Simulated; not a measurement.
# Ag8Mg8As7Sb, r2SCAN: a self-consistent calculation at fixed positions

Program: an electronic-structure code (development build), plane waves with its own PAW datasets. The cell is a crystal's, with a point defect. It was generated, and needn't be a real material.

## Input

Lengths are in Å, energies in eV and positions fractional. Keys for the starting density, mixing and convergence are left out.

```yaml
crystal:
  lattice:
    - [-3.211156, 6.517001, 3.088589]
    - [6.440127, -0.128071, 6.451135]
    - [6.05818, 6.207997, 0.253877]
  atoms:
    - { symbol: Ag, position: [0.133827, 0.149455, 0.144357] }
    - { symbol: Ag, position: [0.135647, 0.202612, 0.614219] }
    - { symbol: Ag, position: [0.142515, 0.693443, 0.126591] }
    - { symbol: Ag, position: [0.13093, 0.675115, 0.660169] }
    - { symbol: Ag, position: [0.634933, 0.939528, 0.130083] }
    - { symbol: Ag, position: [0.617886, 0.937983, 0.622489] }
    - { symbol: Ag, position: [0.611228, 0.41842, 0.157452] }
    - { symbol: Ag, position: [0.605186, 0.426906, 0.637443] }
    - { symbol: Mg, position: [0.012364, 0.996931, 0.98552] }
    - { symbol: Mg, position: [0.974427, 0.011827, 0.504557] }
    - { symbol: Mg, position: [0.008986, 0.494026, 0.004523] }
    - { symbol: Mg, position: [0.005769, 0.487029, 0.516948] }
    - { symbol: Mg, position: [0.467335, 0.736369, 0.028876] }
    - { symbol: Mg, position: [0.508546, 0.7579, 0.492528] }
    - { symbol: Mg, position: [0.514847, 0.254885, 0.003635] }
    - { symbol: Mg, position: [0.508641, 0.257433, 0.485144] }
    - { symbol: As, position: [0.250832, 0.356394, 0.252231] }
    - { symbol: Sb, position: [0.247902, 0.371403, 0.756649] }
    - { symbol: As, position: [0.241815, 0.862059, 0.261731] }
    - { symbol: As, position: [0.253143, 0.891624, 0.739083] }
    - { symbol: As, position: [0.76662, 0.122342, 0.237166] }
    - { symbol: As, position: [0.751013, 0.118974, 0.781333] }
    - { symbol: As, position: [0.744745, 0.616292, 0.259227] }
    - { symbol: As, position: [0.746251, 0.61675, 0.763226] }
kpoints:
  mp_grid: { grid: [3, 3, 3], shift: [0.0, 0.5, 0.5] }
magnetization:
  spin_polarized: false
scf:
  occupations: { method: fermi_dirac }
  lower_state_search: "off"
hamiltonian:
  pseudopotentials: { kind: paw }
  xc: r2scan
basis:
  ecutwfc: 500
```

## Result

- Free energy: -116797.6135 eV per cell, -4866.5672 eV per atom (its zero depends on the PAW datasets)
- Energy extrapolated to zero smearing: -116797.5766 eV per cell
- Valence electrons: 352
- k-points at the start of the run: 14
- Spin: not polarised

Electrons near each atom are the smooth valence density's integral over a sphere (radii in Å: Ag 1.40, Mg 1.40, As 1.40, Sb 1.40). The spheres may overlap, only waves up to 11 Å⁻¹ are summed, and the values aren't ionic charges.

| Atom | Electrons |
|---|---|
| Ag 1 | 18.31 |
| Ag 2 | 18.36 |
| Ag 3 | 18.26 |
| Ag 4 | 18.27 |
| Ag 5 | 18.33 |
| Ag 6 | 18.20 |
| Ag 7 | 18.30 |
| Ag 8 | 18.29 |
| Mg 9 | 8.89 |
| Mg 10 | 8.86 |
| Mg 11 | 8.89 |
| Mg 12 | 8.81 |
| Mg 13 | 8.89 |
| Mg 14 | 8.89 |
| Mg 15 | 8.89 |
| Mg 16 | 9.07 |
| As 17 | 14.09 |
| Sb 18 | 13.31 |
| As 19 | 14.08 |
| As 20 | 14.06 |
| As 21 | 14.07 |
| As 22 | 14.09 |
| As 23 | 14.02 |
| As 24 | 13.97 |

Long-wave Fourier components of the smooth valence density, as its integral over the cell times exp(-iG·r), in electrons:

| h k l | d, Å | Re | Im |
|---|---|---|---|
| 0 1 0 | 7.677 | 3.29 | -5.59 |
| 0 1 1 | 7.553 | 2.18 | -1.13 |
| 1 0 0 | 7.297 | -4.35 | -5.55 |
| 0 0 1 | 6.930 | 0.60 | -3.84 |
| 1 0 1 | 6.385 | 4.74 | 3.98 |
| 1 -1 0 | 5.998 | 1.06 | 0.61 |
| 1 1 1 | 5.854 | 6.21 | -1.07 |
| 1 -1 -1 | 4.798 | -4.33 | 2.57 |
| 1 1 0 | 4.784 | 8.66 | 2.77 |
| 0 2 1 | 4.556 | 1.57 | -3.46 |
| 1 -1 1 | 4.311 | -6.96 | -8.99 |
| 1 0 -1 | 4.277 | 2.00 | -3.11 |
| 1 1 2 | 4.214 | -6.50 | 0.58 |
| 0 1 -1 | 4.151 | 4.57 | 7.71 |

This state isn't known to be the ground state.
